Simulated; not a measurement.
# NiSn2, r2SCAN: a self-consistent calculation at fixed positions

Program: an electronic-structure code (development build), plane waves with its own PAW datasets. The cell is a known structure type with other elements put in, then strained and with its atoms displaced. It was generated, and needn't be a real material.

## Input

Lengths are in Å, energies in eV and positions fractional. Keys for the starting density, mixing and convergence are left out.

```yaml
crystal:
  lattice:
    - [4.086492, -0.010557, -0.024671]
    - [-2.052388, 3.538572, 0.013662]
    - [-0.028173, 0.00175, 4.681361]
  atoms:
    - { symbol: Ni, position: [0.968571, 0.953488, 0.026491] }
    - { symbol: Sn, position: [0.338616, 0.695826, 0.488626] }
    - { symbol: Sn, position: [0.699203, 0.384789, 0.522943] }
kpoints:
  mp_grid: { grid: [5, 5, 4], shift: [0.5, 0.0, 0.5] }
magnetization:
  spin_polarized: false
scf:
  occupations: { method: fermi_dirac }
  lower_state_search: "off"
hamiltonian:
  pseudopotentials: { kind: paw }
  xc: r2scan
basis:
  ecutwfc: 500
```

## Result

- Free energy: -17916.6221 eV per cell, -5972.2074 eV per atom (its zero depends on the PAW datasets)
- Energy extrapolated to zero smearing: -17916.5902 eV per cell
- Valence electrons: 46
- k-points at the start of the run: 50
- Spin: not polarised

Electrons near each atom are the smooth valence density's integral over a sphere (radii in Å: Ni 1.38, Sn 1.40). The spheres may overlap, only waves up to 11 Å⁻¹ are summed, and the values aren't ionic charges.

| Atom | Electrons |
|---|---|
| Ni 1 | 17.06 |
| Sn 2 | 12.90 |
| Sn 3 | 12.88 |

Long-wave Fourier components of the smooth valence density, as its integral over the cell times exp(-iG·r), in electrons:

| h k l | d, Å | Re | Im |
|---|---|---|---|
| 0 0 1 | 4.681 | -5.87 | -1.86 |
| 1 -1 0 | 3.545 | 5.10 | -2.69 |
| 0 1 0 | 3.533 | 3.94 | 6.87 |
| 1 0 0 | 3.530 | 6.52 | 3.83 |
| 1 -1 -1 | 2.841 | 19.7 | 2.06 |
| 1 0 -1 | 2.832 | 20.4 | 4.10 |
| 0 1 1 | 2.821 | 22.7 | -1.17 |
| 0 1 -1 | 2.819 | 18.9 | 4.37 |
| 1 -1 1 | 2.812 | 22.0 | -2.54 |
| 1 0 1 | 2.805 | 18.1 | -0.35 |
| 0 0 2 | 2.341 | 23.7 | -4.82 |
| 1 -2 0 | 2.045 | 19.8 | -0.10 |
| 2 -1 0 | 2.043 | 21.3 | 1.27 |
| 1 1 0 | 2.036 | 19.2 | 1.31 |

This state isn't known to be the ground state.
